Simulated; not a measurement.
# Fe2O8Pt6, r2SCAN: a self-consistent calculation at fixed positions

Program: an electronic-structure code (development build), plane waves with its own PAW datasets. The cell is a known structure type with other elements put in, at an estimated volume. It was generated, and needn't be a real material.

## Input

Lengths are in Å, energies in eV and positions fractional. Keys for the starting density, mixing and convergence are left out.

```yaml
crystal:
  lattice:
    - [5.35054691, 0.0, 0.0]
    - [0.0, 6.13494379, 0.0]
    - [-1.8335361, 0.0, 5.02693974]
  atoms:
    - { symbol: Fe, position: [0.25, 0.8645, 0.0] }
    - { symbol: Fe, position: [0.75, 0.1355, 0.0] }
    - { symbol: O, position: [0.012, 0.6292, 0.749] }
    - { symbol: O, position: [0.488, 0.6292, 0.251] }
    - { symbol: O, position: [0.988, 0.3708, 0.251] }
    - { symbol: O, position: [0.512, 0.3708, 0.749] }
    - { symbol: O, position: [0.498, 0.1156, 0.227] }
    - { symbol: O, position: [0.002, 0.1156, 0.773] }
    - { symbol: O, position: [0.502, 0.8844, 0.773] }
    - { symbol: O, position: [0.998, 0.8844, 0.227] }
    - { symbol: Pt, position: [0.75, 0.579, 0.0] }
    - { symbol: Pt, position: [0.25, 0.421, 0.0] }
    - { symbol: Pt, position: [0.75, 0.816, 0.5] }
    - { symbol: Pt, position: [0.25, 0.184, 0.5] }
    - { symbol: Pt, position: [0.75, 0.454, 0.5] }
    - { symbol: Pt, position: [0.25, 0.546, 0.5] }
kpoints:
  mp_grid: { grid: [4, 3, 4], shift: [0.5, 0.5, 0.5] }
magnetization:
  spin_polarized: false
scf:
  occupations: { method: fermi_dirac }
  lower_state_search: "off"
hamiltonian:
  pseudopotentials: { kind: paw }
  xc: r2scan
basis:
  ecutwfc: 500
```

## Result

- Free energy: -88702.2613 eV per cell, -5543.8913 eV per atom (its zero depends on the PAW datasets)
- Energy extrapolated to zero smearing: -88701.9713 eV per cell
- Valence electrons: 188
- k-points at the start of the run: 16
- Spin: not polarised

Electrons near each atom are the smooth valence density's integral over a sphere (radii in Å: Fe 1.40, O 0.95, Pt 1.40). The spheres may overlap, only waves up to 11 Å⁻¹ are summed, and the values aren't ionic charges.

| Atom | Electrons |
|---|---|
| Fe 1 | 15.76 |
| Fe 2 | 15.76 |
| O 3 | 5.96 |
| O 4 | 5.96 |
| O 5 | 5.96 |
| O 6 | 5.96 |
| O 7 | 5.58 |
| O 8 | 5.58 |
| O 9 | 5.58 |
| O 10 | 5.58 |
| Pt 11 | 17.41 |
| Pt 12 | 17.41 |
| Pt 13 | 17.54 |
| Pt 14 | 17.54 |
| Pt 15 | 17.97 |
| Pt 16 | 17.97 |

Long-wave Fourier components of the smooth valence density, as its integral over the cell times exp(-iG·r), in electrons:

| h k l | d, Å | Re | Im |
|---|---|---|---|
| 0 1 0 | 6.135 | -24.4 | 0.00 |
| 0 0 1 | 5.027 | 1.32 | 0.00 |
| 0 1 1 | 3.888 | 10.8 | 0.00 |
| 0 1 -1 | 3.888 | 10.8 | 0.00 |
| 1 1 0 | 3.888 | -8.78 | 0.00 |
| 1 -1 0 | 3.888 | 8.78 | 0.00 |
| 1 1 -1 | 3.567 | 23.5 | 0.00 |
| 1 -1 -1 | 3.567 | -23.5 | 0.00 |
| 0 2 0 | 3.067 | 13.9 | 0.00 |
| 1 1 1 | 2.744 | 18.5 | 0.00 |
| 1 -1 1 | 2.744 | -18.5 | 0.00 |
| 2 0 -1 | 2.639 | -2.72 | 0.00 |
| 0 2 1 | 2.619 | 4.87 | 0.00 |
| 0 2 -1 | 2.619 | 4.87 | 0.00 |

This state isn't known to be the ground state.
